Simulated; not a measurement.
# S4K6Pt2, RPBE: a self-consistent calculation at fixed positions

Program: an electronic-structure code (development build), plane waves with its own PAW datasets. The system is an isolated atom, molecule or cluster in a periodic box.

## Input

Lengths are in Å, energies in eV and positions fractional. Keys for the starting density, mixing and convergence are left out.

```yaml
crystal:
  lattice:
    - [17.339207, 0.0, 0.0]
    - [0.0, 17.339207, 0.0]
    - [0.0, 0.0, 17.339207]
  atoms:
    - { symbol: S, position: [0.5, 0.5, 0.296777517] }
    - { symbol: K, position: [0.336631766, 0.413430619, 0.5] }
    - { symbol: K, position: [0.601839938, 0.613822705, 0.398388758] }
    - { symbol: K, position: [0.398160062, 0.613822705, 0.398388758] }
    - { symbol: S, position: [0.5, 0.5, 0.5] }
    - { symbol: S, position: [0.5, 0.326861237, 0.5] }
    - { symbol: K, position: [0.663368234, 0.413430619, 0.5] }
    - { symbol: Pt, position: [0.5, 0.413430619, 0.398388758] }
    - { symbol: K, position: [0.601839938, 0.613822705, 0.601611242] }
    - { symbol: K, position: [0.398160062, 0.613822705, 0.601611242] }
    - { symbol: S, position: [0.5, 0.5, 0.703222483] }
    - { symbol: Pt, position: [0.5, 0.413430619, 0.601611242] }
kpoints:
  mp_grid: { grid: [1, 1, 1], shift: [0.0, 0.0, 0.0] }
magnetization:
  spin_polarized: false
scf:
  occupations: { method: methfessel_paxton, width: 0.0387 }
  lower_state_search: "off"
hamiltonian:
  pseudopotentials: { kind: paw }
  xc: rpbe
basis:
  ecutwfc: 420
```

## Result

- Free energy: -37950.8757 eV per cell, -3162.5730 eV per atom (its zero depends on the PAW datasets)
- Energy extrapolated to zero smearing: -37950.8759 eV per cell
- Valence electrons: 114
- k-points at the start of the run: 1
- Spin: not polarised

Electrons near each atom are the smooth valence density's integral over a sphere (radii in Å: S 1.32, K 1.40, Pt 1.40). The spheres may overlap, only waves up to 11 Å⁻¹ are summed, and the values aren't ionic charges.

| Atom | Electrons |
|---|---|
| S 1 | 5.26 |
| K 2 | 7.82 |
| K 3 | 7.83 |
| K 4 | 7.83 |
| S 5 | 5.45 |
| S 6 | 5.47 |
| K 7 | 7.82 |
| Pt 8 | 17.09 |
| K 9 | 7.83 |
| K 10 | 7.83 |
| S 11 | 5.26 |
| Pt 12 | 17.09 |

Long-wave Fourier components of the smooth valence density, as its integral over the cell times exp(-iG·r), in electrons:

| h k l | d, Å | Re | Im |
|---|---|---|---|
| 0 0 1 | 17.339 | -88.8 | 0.00 |
| 0 1 0 | 17.339 | -92.2 | -10.0 |
| 1 0 0 | 17.339 | -96.8 | 0.00 |
| 0 1 1 | 12.261 | 70.6 | 10.6 |
| 0 1 -1 | 12.261 | 70.6 | 10.6 |
| 1 0 1 | 12.261 | 73.8 | 0.00 |
| 1 0 -1 | 12.261 | 73.8 | 0.00 |
| 1 1 0 | 12.261 | 78.6 | 10.2 |
| 1 -1 0 | 12.261 | 78.6 | -10.2 |
| 1 1 1 | 10.011 | -58.6 | -9.90 |
| 1 1 -1 | 10.011 | -58.6 | -9.90 |
| 1 -1 1 | 10.011 | -58.6 | 9.90 |
| 1 -1 -1 | 10.011 | -58.6 | 9.90 |
| 0 0 2 | 8.670 | 36.9 | 0.00 |

This state isn't known to be the ground state.
